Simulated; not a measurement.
# Al3CdNB6Si, a composed functional: a self-consistent calculation at fixed positions

Program: an electronic-structure code (development build), plane waves with its own PAW datasets. The cell is a stack of two films. It was generated, and needn't be a real material.

## Input

Lengths are in Å, energies in eV and positions fractional. Keys for the starting density, mixing and convergence are left out.

```yaml
crystal:
  lattice:
    - [4.126029, -0.011398, 0.012762]
    - [-0.016119, 5.85239, -0.019422]
    - [0.019468, -0.020951, 6.335984]
  atoms:
    - { symbol: Al, position: [0.802359, 0.841771, 0.349932] }
    - { symbol: Al, position: [0.348874, 0.627991, 0.123042] }
    - { symbol: Al, position: [0.260492, 0.135254, 0.123109] }
    - { symbol: Cd, position: [0.781859, 0.349089, 0.375896] }
    - { symbol: "N", position: [0.287081, 0.862451, 0.356566] }
    - { symbol: B, position: [0.168795, 0.359533, 0.739601] }
    - { symbol: B, position: [0.513341, 0.202631, 0.841303] }
    - { symbol: B, position: [0.763251, 0.365973, 0.722087] }
    - { symbol: B, position: [0.49645, 0.464698, 0.599577] }
    - { symbol: B, position: [0.463412, 0.194447, 0.615779] }
    - { symbol: B, position: [0.495838, 0.510111, 0.862404] }
    - { symbol: Si, position: [0.003602, 0.817291, 0.705166] }
kpoints:
  mp_grid: { grid: [4, 3, 3], shift: [0.5, 0.0, 0.0] }
magnetization:
  spin_polarized: false
scf:
  occupations: { method: fermi_dirac }
  lower_state_search: "off"
hamiltonian:
  pseudopotentials: { kind: paw }
  xc: { exchange: rpw86, correlation: none }
basis:
  ecutwfc: 420
```

## Result

- Free energy: -11761.5082 eV per cell, -980.1257 eV per atom (its zero depends on the PAW datasets)
- Energy extrapolated to zero smearing: -11761.4499 eV per cell
- Valence electrons: 56
- k-points at the start of the run: 18
- Spin: not polarised

Electrons near each atom are the smooth valence density's integral over a sphere (radii in Å: Al 1.40, Cd 1.40, N 1.02, B 1.15, Si 1.40). The spheres may overlap, only waves up to 11 Å⁻¹ are summed, and the values aren't ionic charges.

| Atom | Electrons |
|---|---|
| Al 1 | 2.38 |
| Al 2 | 2.46 |
| Al 3 | 2.13 |
| Cd 4 | 19.27 |
| N 5 | 4.86 |
| B 6 | 3.48 |
| B 7 | 3.77 |
| B 8 | 4.23 |
| B 9 | 4.05 |
| B 10 | 3.82 |
| B 11 | 3.56 |
| Si 12 | 2.87 |

Long-wave Fourier components of the smooth valence density, as its integral over the cell times exp(-iG·r), in electrons:

| h k l | d, Å | Re | Im |
|---|---|---|---|
| 0 0 1 | 6.336 | -16.2 | -5.76 |
| 0 1 0 | 5.852 | -11.8 | -15.6 |
| 0 1 -1 | 4.313 | 6.08 | 7.00 |
| 0 1 1 | 4.285 | 3.33 | 7.61 |
| 1 0 0 | 4.126 | -3.28 | 10.4 |
| 1 0 1 | 3.467 | 4.73 | -13.2 |
| 1 0 -1 | 3.448 | -8.80 | -5.38 |
| 1 -1 0 | 3.381 | -13.0 | -11.5 |
| 1 1 0 | 3.363 | 13.9 | -9.59 |
| 0 0 2 | 3.168 | -5.03 | 15.5 |
| 1 -1 1 | 2.994 | 7.90 | 17.4 |
| 1 1 1 | 2.972 | -18.6 | 1.04 |
| 1 -1 -1 | 2.972 | 12.3 | -5.64 |
| 1 1 -1 | 2.969 | 3.85 | 14.4 |

This state isn't known to be the ground state.
